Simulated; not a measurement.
# In2Br6Cs2, PBE: a self-consistent calculation at fixed positions

Program: an electronic-structure code (development build), plane waves with its own PAW datasets. The cell is a known structure type with other elements put in, then strained and with its atoms displaced. It was generated, and needn't be a real material.

## Input

Lengths are in Å, energies in eV and positions fractional. Keys for the starting density, mixing and convergence are left out.

```yaml
crystal:
  lattice:
    - [3.78059, 6.452266, 0.229415]
    - [-3.922632, 6.534274, 0.205755]
    - [0.020247, 0.215, 6.4981]
  atoms:
    - { symbol: In, position: [0.010009, 0.983373, 0.979858] }
    - { symbol: In, position: [0.029082, 0.98726, 0.514703] }
    - { symbol: Br, position: [0.15425, 0.149666, 0.26202] }
    - { symbol: Br, position: [0.832689, 0.312383, 0.745033] }
    - { symbol: Br, position: [0.737409, 0.145577, 0.252534] }
    - { symbol: Br, position: [0.811477, 0.869194, 0.793332] }
    - { symbol: Br, position: [0.174947, 0.672646, 0.227016] }
    - { symbol: Br, position: [0.320762, 0.874537, 0.750537] }
    - { symbol: Cs, position: [0.325228, 0.322551, 0.731528] }
    - { symbol: Cs, position: [0.684549, 0.656265, 0.238936] }
kpoints:
  mp_grid: { grid: [3, 3, 3], shift: [0.0, 0.5, 0.0] }
magnetization:
  spin_polarized: false
scf:
  occupations: { method: fermi_dirac }
  lower_state_search: "off"
hamiltonian:
  pseudopotentials: { kind: paw }
  xc: pbe
basis:
  ecutwfc: 420
```

## Result

- Free energy: -39243.5371 eV per cell, -3924.3537 eV per atom (its zero depends on the PAW datasets)
- Energy extrapolated to zero smearing: -39243.4805 eV per cell
- Valence electrons: 86
- k-points at the start of the run: 14
- Spin: not polarised

Electrons near each atom are the smooth valence density's integral over a sphere (radii in Å: In 1.40, Br 1.40, Cs 1.40). The spheres may overlap, only waves up to 11 Å⁻¹ are summed, and the values aren't ionic charges.

| Atom | Electrons |
|---|---|
| In 1 | 11.77 |
| In 2 | 11.80 |
| Br 3 | 6.25 |
| Br 4 | 6.17 |
| Br 5 | 6.25 |
| Br 6 | 6.21 |
| Br 7 | 6.16 |
| Br 8 | 6.25 |
| Cs 9 | 6.68 |
| Cs 10 | 6.68 |

Long-wave Fourier components of the smooth valence density, as its integral over the cell times exp(-iG·r), in electrons:

| h k l | d, Å | Re | Im |
|---|---|---|---|
| 0 1 0 | 6.686 | 25.9 | 0.42 |
| 1 0 0 | 6.558 | 24.6 | -1.53 |
| 0 0 1 | 6.487 | 1.35 | 2.19 |
| 1 1 0 | 6.481 | 23.5 | -2.55 |
| 1 1 1 | 4.746 | -2.09 | 2.52 |
| 0 1 1 | 4.722 | 3.57 | 7.27 |
| 1 0 1 | 4.707 | 3.00 | 2.22 |
| 0 1 -1 | 4.592 | -2.86 | -0.78 |
| 1 0 -1 | 4.523 | -1.57 | 3.25 |
| 1 1 -1 | 4.439 | 1.76 | 2.90 |
| 1 -1 0 | 3.851 | 18.8 | -1.96 |
| 1 2 0 | 3.804 | 18.4 | -0.87 |
| 2 1 0 | 3.734 | 19.0 | -0.73 |
| 1 2 1 | 3.363 | -1.98 | 3.33 |

This state isn't known to be the ground state.
